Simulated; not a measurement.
# GaLa2, PBE: a self-consistent calculation at fixed positions

Program: an electronic-structure code (development build), plane waves with its own PAW datasets. The cell is a known structure type with other elements put in, at an estimated volume. It was generated, and needn't be a real material.

## Input

Lengths are in Å, energies in eV and positions fractional. Keys for the starting density, mixing and convergence are left out.

```yaml
crystal:
  lattice:
    - [2.032252, 3.51996, 0.0]
    - [-2.032252, 3.51996, 0.0]
    - [0.0, -2.34664, 6.714298]
  atoms:
    - { symbol: Ga, position: [0.0, 0.0, 0.0] }
    - { symbol: La, position: [0.25793, 0.25793, 0.77379] }
    - { symbol: La, position: [0.74207, 0.74207, 0.22621] }
kpoints:
  mp_grid: { grid: [5, 5, 3], shift: [0.5, 0.5, 0.5] }
magnetization:
  spin_polarized: false
scf:
  occupations: { method: fermi_dirac }
  lower_state_search: "off"
hamiltonian:
  pseudopotentials: { kind: paw }
  xc: pbe
basis:
  ecutwfc: 420
```

## Result

- Free energy: -16282.6628 eV per cell, -5427.5543 eV per atom (its zero depends on the PAW datasets)
- Energy extrapolated to zero smearing: -16282.5872 eV per cell
- Valence electrons: 35
- k-points at the start of the run: 24
- Spin: not polarised

Electrons near each atom are the smooth valence density's integral over a sphere (radii in Å: Ga 1.40, La 1.40). The spheres may overlap, only waves up to 11 Å⁻¹ are summed, and the values aren't ionic charges.

| Atom | Electrons |
|---|---|
| Ga 1 | 12.51 |
| La 2 | 8.33 |
| La 3 | 8.33 |

Long-wave Fourier components of the smooth valence density, as its integral over the cell times exp(-iG·r), in electrons:

| h k l | d, Å | Re | Im |
|---|---|---|---|
| 0 0 1 | 6.714 | 14.8 | 0.00 |
| 0 1 0 | 3.467 | 9.39 | 0.00 |
| 1 1 -1 | 3.467 | 9.39 | 0.00 |
| 1 0 0 | 3.467 | 9.39 | 0.00 |
| 0 0 2 | 3.357 | 0.63 | 0.00 |
| 1 1 0 | 3.323 | 0.30 | 0.00 |
| 0 1 -1 | 3.323 | 0.29 | 0.00 |
| 1 0 -1 | 3.323 | 0.29 | 0.00 |
| 0 1 1 | 2.885 | 16.2 | 0.00 |
| 1 0 1 | 2.885 | 16.2 | 0.00 |
| 1 1 -2 | 2.885 | 16.2 | 0.00 |
| 1 1 1 | 2.651 | 6.87 | 0.00 |
| 0 1 -2 | 2.651 | 6.87 | 0.00 |
| 1 0 -2 | 2.651 | 6.87 | 0.00 |

This state isn't known to be the ground state.
